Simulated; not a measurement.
# Ag3Sb3Au3, r2SCAN: a self-consistent calculation at fixed positions

Program: an electronic-structure code (development build), plane waves with its own PAW datasets. The cell is a known structure type with other elements put in, at an estimated volume, with no exact symmetry. It was generated, and needn't be a real material.

## Input

Lengths are in Å, energies in eV and positions fractional. Keys for the starting density, mixing and convergence are left out.

```yaml
crystal:
  lattice:
    - [3.73955308, 6.24584955, 0.02696919]
    - [-3.54844729, 6.13551501, 0.01180937]
    - [0.00894059, 0.01320387, 4.48118145]
  atoms:
    - { symbol: Ag, position: [0.18108, 0.824777, 0.552523] }
    - { symbol: Ag, position: [0.725151, 0.005154, 0.506879] }
    - { symbol: Ag, position: [0.007049, 0.266698, 0.486154] }
    - { symbol: Sb, position: [0.966141, 0.975032, 0.004379] }
    - { symbol: Sb, position: [0.364577, 0.312932, 0.455403] }
    - { symbol: Sb, position: [0.703363, 0.626056, 0.471886] }
    - { symbol: Au, position: [0.598263, 0.436657, 0.043319] }
    - { symbol: Au, position: [0.407325, 0.001678, 0.912692] }
    - { symbol: Au, position: [0.99505, 0.568396, 0.01901] }
kpoints:
  mp_grid: { grid: [3, 3, 4], shift: [0.5, 0.5, 0.5] }
magnetization:
  spin_polarized: false
scf:
  occupations: { method: fermi_dirac, width: 0.0359 }
  lower_state_search: "off"
hamiltonian:
  pseudopotentials: { kind: paw }
  xc: r2scan
basis:
  ecutwfc: 500
```

## Result

- Free energy: -81796.2037 eV per cell, -9088.4671 eV per atom (its zero depends on the PAW datasets)
- Energy extrapolated to zero smearing: -81796.1961 eV per cell
- Valence electrons: 159
- k-points at the start of the run: 18
- Spin: not polarised

Electrons near each atom are the smooth valence density's integral over a sphere (radii in Å: Ag 1.40, Sb 1.40, Au 1.40). The spheres may overlap, only waves up to 11 Å⁻¹ are summed, and the values aren't ionic charges.

| Atom | Electrons |
|---|---|
| Ag 1 | 18.15 |
| Ag 2 | 18.24 |
| Ag 3 | 18.19 |
| Sb 4 | 13.21 |
| Sb 5 | 13.08 |
| Sb 6 | 13.18 |
| Au 7 | 17.78 |
| Au 8 | 17.71 |
| Au 9 | 17.79 |

Long-wave Fourier components of the smooth valence density, as its integral over the cell times exp(-iG·r), in electrons:

| h k l | d, Å | Re | Im |
|---|---|---|---|
| 1 0 0 | 6.364 | 11.0 | 7.03 |
| 0 1 0 | 6.196 | 7.74 | -2.70 |
| 1 1 0 | 6.188 | -0.64 | -1.88 |
| 0 0 1 | 4.481 | -14.1 | 0.91 |
| 1 0 1 | 3.675 | 4.15 | -1.56 |
| 1 0 -1 | 3.653 | -14.4 | 2.15 |
| 1 -1 0 | 3.643 | 0.21 | -15.6 |
| 1 1 1 | 3.640 | 2.73 | -1.27 |
| 2 1 0 | 3.638 | 1.16 | -2.77 |
| 0 1 -1 | 3.632 | -3.34 | -10.3 |
| 0 1 1 | 3.630 | -17.9 | 23.3 |
| 1 1 -1 | 3.619 | -3.40 | 1.70 |
| 1 2 0 | 3.544 | 4.81 | 18.9 |
| 2 0 0 | 3.182 | 12.9 | -6.91 |

This state isn't known to be the ground state.
